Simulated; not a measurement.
# VAs, r2SCAN: a self-consistent calculation at fixed positions

Program: an electronic-structure code (development build), plane waves with its own PAW datasets. The cell is a known structure type with other elements put in, at an estimated volume. It was generated, and needn't be a real material.

## Input

Lengths are in Å, energies in eV and positions fractional. Keys for the starting density, mixing and convergence are left out.

```yaml
crystal:
  lattice:
    - [0.0, 2.60005279, 2.60005279]
    - [2.60005279, 0.0, 2.60005279]
    - [2.60005279, 2.60005279, 0.0]
  atoms:
    - { symbol: V, position: [0.0, 0.0, 0.0], spin: 2.0 }
    - { symbol: As, position: [0.5, 0.5, 0.5] }
kpoints:
  mp_grid: { grid: [6, 6, 6], shift: [0.0, 0.0, 0.0] }
magnetization:
  spin_polarized: true
scf:
  occupations: { method: fermi_dirac, width: 0.039 }
hamiltonian:
  pseudopotentials: { kind: paw }
  xc: r2scan
basis:
  ecutwfc: 500
```

## Result

- Free energy: -7782.4510 eV per cell, -3891.2255 eV per atom (its zero depends on the PAW datasets)
- Energy extrapolated to zero smearing: -7782.4490 eV per cell
- Valence electrons: 28
- k-points at the start of the run: 112 (the crystal's symmetry wasn't imposed)
- Spin: collinear
- Total spin moment of the cell: about 2.0 μB

Electrons near each atom are the smooth valence density's integral over a sphere (radii in Å: V 1.40, As 1.40). The spheres may overlap, only waves up to 11 Å⁻¹ are summed, and the values aren't ionic charges. The spin moments are the program's own, from other spheres that don't overlap.

| Atom | Electrons | Spin moment, μB |
|---|---|---|
| V 1 | 12.06 | 1.94 |
| As 2 | 14.32 | -0.17 |

Long-wave Fourier components of the smooth valence density, as the integral over the cell of the density times exp(-iG·r), in electrons:

| h k l | d, Å | Re | Im |
|---|---|---|---|
| 0 0 1 | 3.002 | -1.78 | 0.00 |
| 0 1 0 | 3.002 | -1.78 | 0.00 |
| 1 0 0 | 3.002 | -1.78 | 0.00 |
| 1 1 1 | 3.002 | -1.78 | 0.00 |
| 0 1 1 | 2.600 | 16.5 | 0.00 |
| 1 0 1 | 2.600 | 16.4 | 0.00 |
| 1 1 0 | 2.600 | 16.5 | 0.00 |
| 0 1 -1 | 1.839 | 11.7 | 0.00 |
| 1 0 -1 | 1.839 | 11.7 | 0.00 |
| 1 1 2 | 1.839 | 11.7 | 0.00 |
| 1 2 1 | 1.839 | 11.7 | 0.00 |
| 1 -1 0 | 1.839 | 11.7 | 0.00 |
| 2 1 1 | 1.839 | 11.7 | 0.00 |
| 0 1 2 | 1.568 | -1.21 | 0.00 |

This state isn't known to be the ground state.
